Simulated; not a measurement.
# Sr2H2F2, PBE: a self-consistent calculation at fixed positions

Program: an electronic-structure code (development build), plane waves with its own PAW datasets. The cell is a known structure type with other elements put in, then strained and with its atoms displaced. It was generated, and needn't be a real material.

## Input

Lengths are in Å, energies in eV and positions fractional. Keys for the starting density, mixing and convergence are left out.

```yaml
crystal:
  lattice:
    - [3.732852, -0.074099, 0.067081]
    - [-0.074099, 3.707847, 0.077672]
    - [0.11389, 0.131872, 6.541897]
  atoms:
    - { symbol: Sr, position: [0.084006, 0.519573, 0.20456], spin: 0.1667 }
    - { symbol: Sr, position: [0.539264, 0.111925, 0.811595], spin: 0.1667 }
    - { symbol: H, position: [0.033802, 0.029923, 0.97635], spin: 0.1667 }
    - { symbol: H, position: [0.453331, 0.464674, 0.013239], spin: 0.1667 }
    - { symbol: F, position: [0.019813, 0.522341, 0.675464], spin: 0.1667 }
    - { symbol: F, position: [0.467417, 0.994642, 0.35963], spin: 0.1667 }
kpoints:
  mp_grid: { grid: [5, 5, 3], shift: [0.5, 0.0, 0.5] }
magnetization:
  spin_polarized: true
scf:
  occupations: { method: fermi_dirac, width: 0.0985 }
hamiltonian:
  pseudopotentials: { kind: paw }
  xc: pbe
basis:
  ecutwfc: 420
total_charge: -1.0
```

## Result

- Free energy: -8732.9407 eV per cell, -1455.4901 eV per atom (its zero depends on the PAW datasets)
- Energy extrapolated to zero smearing: -8732.9000 eV per cell
- Valence electrons: 37
- k-points at the start of the run: 38
- Spin: collinear, with every site's spin moment under 0.01 μB

Electrons near each atom are the smooth valence density's integral over a sphere (radii in Å: Sr 1.40, H 0.66, F 0.96). The spheres may overlap, only waves up to 11 Å⁻¹ are summed, and the values aren't ionic charges.

| Atom | Electrons |
|---|---|
| Sr 1 | 8.30 |
| Sr 2 | 8.33 |
| H 3 | 0.73 |
| H 4 | 0.79 |
| F 5 | 6.70 |
| F 6 | 6.69 |

Long-wave Fourier components of the smooth valence density, as its integral over the cell times exp(-iG·r), in electrons:

| h k l | d, Å | Re | Im |
|---|---|---|---|
| 0 0 1 | 6.534 | 0.17 | 0.58 |
| 1 0 0 | 3.729 | -0.56 | -3.94 |
| 0 1 0 | 3.703 | -1.23 | -2.35 |
| 1 0 1 | 3.291 | -3.56 | 1.14 |
| 0 1 1 | 3.282 | 2.09 | -2.75 |
| 0 0 2 | 3.267 | -10.8 | 1.90 |
| 1 0 -1 | 3.189 | 4.14 | -0.53 |
| 0 1 -1 | 3.165 | -4.03 | -0.90 |
| 1 -1 0 | 2.683 | -16.1 | -1.12 |
| 1 1 0 | 2.575 | -13.7 | 5.61 |
| 1 0 2 | 2.503 | -3.19 | -11.4 |
| 0 1 2 | 2.503 | 5.21 | 13.5 |
| 1 -1 -1 | 2.486 | 2.37 | 0.85 |
| 1 -1 1 | 2.478 | 6.81 | -0.01 |

This state isn't known to be the ground state.
